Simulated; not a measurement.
# Cs4Si2P4, PBE: a self-consistent calculation at fixed positions

Program: an electronic-structure code (development build), plane waves with its own PAW datasets. The cell is strained, with displaced atoms. It was generated, and needn't be a real material.

## Input

Lengths are in Å, energies in eV and positions fractional. Keys for the starting density, mixing and convergence are left out.

```yaml
crystal:
  lattice:
    - [-0.096847, 0.023328, 6.473485]
    - [7.156084, -3.787983, 3.112289]
    - [7.254662, 3.791259, -3.333101]
  atoms:
    - { symbol: Cs, position: [0.337078, 0.001614, 0.681444] }
    - { symbol: Cs, position: [0.648444, 0.97816, 0.31645] }
    - { symbol: Cs, position: [0.146255, 0.697739, 5.1e-05] }
    - { symbol: Cs, position: [0.829993, 0.322926, 0.979779] }
    - { symbol: Si, position: [0.220796, 0.49925, 0.471264] }
    - { symbol: Si, position: [0.721534, 0.524147, 0.467468] }
    - { symbol: P, position: [0.334047, 0.731934, 0.435714] }
    - { symbol: P, position: [0.695574, 0.254017, 0.576163] }
    - { symbol: P, position: [0.149996, 0.444526, 0.728129] }
    - { symbol: P, position: [0.834671, 0.570086, 0.25156] }
kpoints:
  mp_grid: { grid: [4, 3, 3], shift: [0.0, 0.5, 0.0] }
magnetization:
  spin_polarized: false
scf:
  occupations: { method: fermi_dirac }
  lower_state_search: "off"
hamiltonian:
  pseudopotentials: { kind: paw }
  xc: pbe
basis:
  ecutwfc: 420
```

## Result

- Free energy: -26981.5372 eV per cell, -2698.1537 eV per atom (its zero depends on the PAW datasets)
- Energy extrapolated to zero smearing: -26981.5359 eV per cell
- Valence electrons: 64
- k-points at the start of the run: 19
- Spin: not polarised

Electrons near each atom are the smooth valence density's integral over a sphere (radii in Å: Cs 1.40, Si 1.40, P 1.39). The spheres may overlap, only waves up to 11 Å⁻¹ are summed, and the values aren't ionic charges.

| Atom | Electrons |
|---|---|
| Cs 1 | 6.69 |
| Cs 2 | 6.69 |
| Cs 3 | 6.69 |
| Cs 4 | 6.69 |
| Si 5 | 3.46 |
| Si 6 | 3.50 |
| P 7 | 4.49 |
| P 8 | 4.42 |
| P 9 | 4.40 |
| P 10 | 4.68 |

Long-wave Fourier components of the smooth valence density, as its integral over the cell times exp(-iG·r), in electrons:

| h k l | d, Å | Re | Im |
|---|---|---|---|
| 0 1 1 | 7.203 | 5.01 | 0.45 |
| 0 0 1 | 6.725 | -6.25 | -0.05 |
| 0 1 0 | 6.722 | -6.01 | 1.95 |
| 1 0 -1 | 5.971 | -0.02 | -0.44 |
| 1 1 0 | 5.837 | -0.18 | -1.20 |
| 1 0 0 | 4.946 | 0.79 | 0.67 |
| 1 1 -1 | 4.910 | 0.49 | -1.13 |
| 1 -1 -1 | 4.121 | -5.45 | -0.78 |
| 1 0 -2 | 4.102 | 7.29 | 0.36 |
| 0 1 2 | 4.061 | -12.4 | -1.26 |
| 0 2 1 | 4.059 | -12.7 | 0.34 |
| 1 1 1 | 4.035 | 6.12 | 1.82 |
| 1 2 0 | 4.014 | -7.15 | -0.82 |
| 1 -1 -2 | 3.913 | -0.34 | -0.29 |

This state isn't known to be the ground state.
